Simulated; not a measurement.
# Cu6S6, PBE +U: a self-consistent calculation at fixed positions

Program: an electronic-structure code (development build), plane waves with its own PAW datasets. The cell matches entry 9000523 of the Crystallography Open Database, at 0.970 times its volume per atom.

## Input

Lengths are in Å, energies in eV and positions fractional. Keys for the starting density, mixing and convergence are left out.

```yaml
crystal:
  lattice:
    - [3.75594843, 0.0, 0.0]
    - [-1.87797422, 3.25274955, 0.0]
    - [0.0, 0.0, 16.17796228]
  atoms:
    - { symbol: Cu, position: [0.66667, 0.33333, 0.25], spin: 1.0 }
    - { symbol: Cu, position: [0.33334, 0.66667, 0.75], spin: 1.0 }
    - { symbol: Cu, position: [0.33333, 0.66667, 0.10733], spin: 1.0 }
    - { symbol: Cu, position: [0.66666, 0.33333, 0.60733], spin: -1.0 }
    - { symbol: Cu, position: [0.33333, 0.66667, 0.39267], spin: -1.0 }
    - { symbol: Cu, position: [0.66667, 0.33334, 0.89267], spin: -1.0 }
    - { symbol: S, position: [0.33333, 0.66667, 0.25] }
    - { symbol: S, position: [0.66666, 0.33333, 0.75] }
    - { symbol: S, position: [0.0, 0.0, 0.06337] }
    - { symbol: S, position: [0.0, 0.0, 0.56337] }
    - { symbol: S, position: [0.0, 0.0, 0.43663] }
    - { symbol: S, position: [0.0, 0.0, 0.93663] }
kpoints:
  mp_grid: { grid: [6, 6, 2], shift: [0.0, 0.0, 0.5] }
magnetization:
  spin_polarized: true
scf:
  occupations: { method: cold, width: 0.0251 }
  lower_state_search: "off"
hamiltonian:
  pseudopotentials: { kind: paw }
  xc: pbe
  hubbard:
    projectors: all-electron-ortho-atomic
    sites: [{ species: Cu, l: d, u_eff: 4.47 }]
basis:
  ecutwfc: 420
```

## Result

- Free energy: -45162.5638 eV per cell, -3763.5470 eV per atom (its zero depends on the PAW datasets)
- Energy extrapolated to zero smearing: -45162.5631 eV per cell
- Valence electrons: 150
- k-points at the start of the run: 10
- Spin: collinear, with every site's spin moment under 0.01 μB

Electrons near each atom are the smooth valence density's integral over a sphere (radii in Å: Cu 1.40, S 1.32). The spheres may overlap, only waves up to 11 Å⁻¹ are summed, and the values aren't ionic charges.

| Atom | Electrons |
|---|---|
| Cu 1 | 19.02 |
| Cu 2 | 19.02 |
| Cu 3 | 18.87 |
| Cu 4 | 18.87 |
| Cu 5 | 18.87 |
| Cu 6 | 18.87 |
| S 7 | 5.67 |
| S 8 | 5.67 |
| S 9 | 5.57 |
| S 10 | 5.57 |
| S 11 | 5.57 |
| S 12 | 5.57 |

Long-wave Fourier components of the smooth valence density, as its integral over the cell times exp(-iG·r), in electrons:

| h k l | d, Å | Re | Im |
|---|---|---|---|
| 0 0 2 | 8.089 | -16.2 | 0.00 |
| 0 0 4 | 4.045 | -18.9 | 0.00 |
| 1 0 0 | 3.253 | -36.7 | 0.00 |
| 1 -1 0 | 3.253 | -36.7 | 0.00 |
| 0 1 0 | 3.253 | -36.7 | 0.00 |
| 0 1 1 | 3.189 | 11.4 | 0.00 |
| 0 1 -1 | 3.189 | -11.4 | 0.00 |
| 1 0 1 | 3.189 | -11.4 | 0.00 |
| 1 0 -1 | 3.189 | 11.4 | 0.00 |
| 1 -1 1 | 3.189 | 11.4 | 0.00 |
| 1 -1 -1 | 3.189 | -11.4 | 0.00 |
| 0 1 2 | 3.018 | 18.0 | 0.00 |
| 0 1 -2 | 3.018 | 18.0 | 0.00 |
| 1 0 2 | 3.018 | 18.0 | 0.00 |

This state isn't known to be the ground state.
